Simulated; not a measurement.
# Hg, PBE: a self-consistent calculation at fixed positions

Program: an electronic-structure code (development build), plane waves with its own PAW datasets. The system is an isolated atom, molecule or cluster in a periodic box.

## Input

Lengths are in Å, energies in eV and positions fractional. Keys for the starting density, mixing and convergence are left out.

```yaml
crystal:
  lattice:
    - [7.607615, 0.0, 0.0]
    - [0.0, 5.815175, 0.0]
    - [0.0, 0.0, 7.370485]
  atoms:
    - { symbol: Hg, position: [0.884378, 0.55656, 0.641445] }
kpoints:
  mp_grid: { grid: [1, 1, 1], shift: [0.0, 0.0, 0.0] }
magnetization:
  spin_polarized: false
scf:
  occupations: { method: fermi_dirac }
  lower_state_search: "off"
hamiltonian:
  pseudopotentials: { kind: paw }
  xc: pbe
basis:
  ecutwfc: 420
```

## Result

- Free energy: -13813.4128 eV per cell, -13813.4128 eV per atom (its zero depends on the PAW datasets)
- Energy extrapolated to zero smearing: -13813.4128 eV per cell
- Valence electrons: 20
- k-points at the start of the run: 1
- Spin: not polarised

Electrons near each atom are the smooth valence density's integral over a sphere (radii in Å: Hg 1.40). The spheres may overlap, only waves up to 11 Å⁻¹ are summed, and the values aren't ionic charges.

| Atom | Electrons |
|---|---|
| Hg 1 | 18.45 |

Long-wave Fourier components of the smooth valence density, as its integral over the cell times exp(-iG·r), in electrons:

| h k l | d, Å | Re | Im |
|---|---|---|---|
| 1 0 0 | 7.608 | 13.8 | 12.2 |
| 0 0 1 | 7.370 | -11.6 | 14.2 |
| 0 1 0 | 5.815 | -16.3 | 6.06 |
| 1 0 1 | 5.294 | -16.7 | 2.74 |
| 1 0 -1 | 5.294 | 0.75 | -17.0 |
| 1 1 0 | 4.620 | -15.1 | -5.86 |
| 1 -1 0 | 4.620 | -7.59 | -14.3 |
| 0 1 1 | 4.565 | 5.16 | -15.2 |
| 0 1 -1 | 4.565 | 13.9 | 8.18 |
| 1 1 1 | 3.915 | 13.0 | -7.41 |
| 1 1 -1 | 3.915 | 4.59 | 14.3 |
| 1 -1 1 | 3.915 | 14.7 | 2.88 |
| 1 -1 -1 | 3.915 | -5.83 | 13.8 |
| 2 0 0 | 3.804 | 1.74 | 14.7 |

This state isn't known to be the ground state.
